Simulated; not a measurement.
# K3Ag3Mg2, r2SCAN: a self-consistent calculation at fixed positions

Program: an electronic-structure code (development build), plane waves with its own PAW datasets. The cell is a known structure type with other elements put in, at an estimated volume. It was generated, and needn't be a real material.

## Input

Lengths are in Å, energies in eV and positions fractional. Keys for the starting density, mixing and convergence are left out.

```yaml
crystal:
  lattice:
    - [2.989001, 5.177099, 0.0]
    - [-2.989001, 5.177099, 0.0]
    - [-2.989001, 1.725696, 7.102415]
  atoms:
    - { symbol: K, position: [0.5, 0.0, 0.5] }
    - { symbol: Ag, position: [0.5, 0.5, 0.0] }
    - { symbol: Ag, position: [0.0, 0.5, 0.0] }
    - { symbol: Ag, position: [0.5, 0.0, 0.0] }
    - { symbol: K, position: [0.0926, 0.8148, 0.2778] }
    - { symbol: K, position: [0.9074, 0.1852, 0.7222] }
    - { symbol: Mg, position: [0.7544, 0.4912, 0.2632] }
    - { symbol: Mg, position: [0.2456, 0.5088, 0.7368] }
kpoints:
  mp_grid: { grid: [4, 4, 3], shift: [0.0, 0.5, 0.0] }
magnetization:
  spin_polarized: false
scf:
  occupations: { method: fermi_dirac }
  lower_state_search: "off"
hamiltonian:
  pseudopotentials: { kind: paw }
  xc: r2scan
basis:
  ecutwfc: 500
```

## Result

- Free energy: -31290.3903 eV per cell, -3911.2988 eV per atom (its zero depends on the PAW datasets)
- Energy extrapolated to zero smearing: -31290.3590 eV per cell
- Valence electrons: 104
- k-points at the start of the run: 16
- Spin: not polarised

Electrons near each atom are the smooth valence density's integral over a sphere (radii in Å: K 1.40, Ag 1.40, Mg 1.40). The spheres may overlap, only waves up to 11 Å⁻¹ are summed, and the values aren't ionic charges.

| Atom | Electrons |
|---|---|
| K 1 | 7.84 |
| Ag 2 | 18.12 |
| Ag 3 | 18.12 |
| Ag 4 | 18.12 |
| K 5 | 7.87 |
| K 6 | 7.87 |
| Mg 7 | 9.12 |
| Mg 8 | 9.12 |

Long-wave Fourier components of the smooth valence density, as its integral over the cell times exp(-iG·r), in electrons:

| h k l | d, Å | Re | Im |
|---|---|---|---|
| 0 0 1 | 7.102 | 40.8 | 0.00 |
| 1 0 0 | 5.031 | -11.1 | 0.00 |
| 1 1 0 | 5.031 | -11.1 | 0.00 |
| 0 1 1 | 5.031 | -11.1 | 0.00 |
| 0 1 0 | 4.656 | -20.5 | 0.00 |
| 1 0 -1 | 4.656 | -20.6 | 0.00 |
| 1 1 1 | 4.656 | -20.6 | 0.00 |
| 1 0 1 | 3.713 | -1.30 | 0.00 |
| 1 1 -1 | 3.713 | -1.30 | 0.00 |
| 0 1 2 | 3.713 | -1.32 | 0.00 |
| 0 0 2 | 3.551 | 22.1 | 0.00 |
| 0 1 -1 | 3.290 | -27.3 | 0.00 |
| 1 0 -2 | 3.290 | -27.3 | 0.00 |
| 1 1 2 | 3.290 | -27.3 | 0.00 |

This state isn't known to be the ground state.
